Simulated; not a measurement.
# Au2Br6Rb2, PBE0: a self-consistent calculation at fixed positions

Program: an electronic-structure code (development build), plane waves with its own PAW datasets. The cell is a known structure type with other elements put in, at an estimated volume. It was generated, and needn't be a real material.

## Input

Lengths are in Å, energies in eV and positions fractional. Keys for the starting density, mixing and convergence are left out.

```yaml
crystal:
  lattice:
    - [0.0, 7.76002, 0.0]
    - [7.76002, 0.0, 0.0]
    - [3.88001, 3.88001, -5.654547]
  atoms:
    - { symbol: Au, position: [0.0, 0.0, 0.0] }
    - { symbol: Au, position: [0.5, 0.5, 0.0] }
    - { symbol: Br, position: [0.222, 0.222, 0.0] }
    - { symbol: Br, position: [0.222, 0.778, 0.0] }
    - { symbol: Br, position: [0.778, 0.778, 0.0] }
    - { symbol: Br, position: [0.778, 0.222, 0.0] }
    - { symbol: Br, position: [0.7122, 0.7122, 0.5756] }
    - { symbol: Br, position: [0.2878, 0.2878, 0.4244] }
    - { symbol: Rb, position: [0.75, 0.25, 0.5] }
    - { symbol: Rb, position: [0.25, 0.75, 0.5] }
kpoints:
  mp_grid: { grid: [2, 2, 2], shift: [0, 0, 0] }
magnetization:
  spin_polarized: false
scf:
  occupations: { method: fermi_dirac }
hamiltonian:
  pseudopotentials: { kind: paw }
  xc: pbe0
basis:
  ecutwfc: 420
```

## Result

The hybrid ran on the mesh above. Its free energy and density were then corrected to a 3×3×3 mesh, by adding the change that a PBE run showed between the two meshes.

- Free energy: -49556.5796 eV per cell, -4955.6580 eV per atom (its zero depends on the PAW datasets)
- Valence electrons: 98
- k-points at the start of the run: 4
- Spin: not polarised

Electrons near each atom are the smooth valence density's integral over a sphere (radii in Å: Au 1.40, Br 1.40, Rb 1.40). The spheres may overlap, only waves up to 11 Å⁻¹ are summed, and the values aren't ionic charges.

| Atom | Electrons |
|---|---|
| Au 1 | 17.97 |
| Au 2 | 17.88 |
| Br 3 | 6.12 |
| Br 4 | 6.12 |
| Br 5 | 6.12 |
| Br 6 | 6.12 |
| Br 7 | 6.17 |
| Br 8 | 6.17 |
| Rb 9 | 7.42 |
| Rb 10 | 7.42 |

Long-wave Fourier components of the smooth valence density, as the integral over the cell of the density times exp(-iG·r), in electrons:

| h k l | d, Å | Re | Im |
|---|---|---|---|
| 0 1 0 | 6.399 | 1.23 | 0.00 |
| 1 0 0 | 6.399 | 1.23 | 0.00 |
| 0 1 1 | 6.399 | 1.23 | 0.00 |
| 1 0 1 | 6.399 | 1.23 | 0.00 |
| 0 0 1 | 5.654 | 31.0 | 0.00 |
| 1 1 1 | 5.487 | 30.4 | 0.00 |
| 1 -1 0 | 5.487 | 30.4 | 0.00 |
| 1 1 0 | 3.938 | 32.0 | 0.00 |
| 1 -1 1 | 3.938 | 32.0 | 0.00 |
| 1 -1 -1 | 3.938 | 32.0 | 0.00 |
| 1 1 2 | 3.938 | 32.0 | 0.00 |
| 0 2 1 | 3.880 | 31.4 | 0.00 |
| 2 0 1 | 3.880 | 31.4 | 0.00 |
| 0 1 -1 | 3.391 | 6.94 | 0.00 |

This state isn't known to be the ground state.
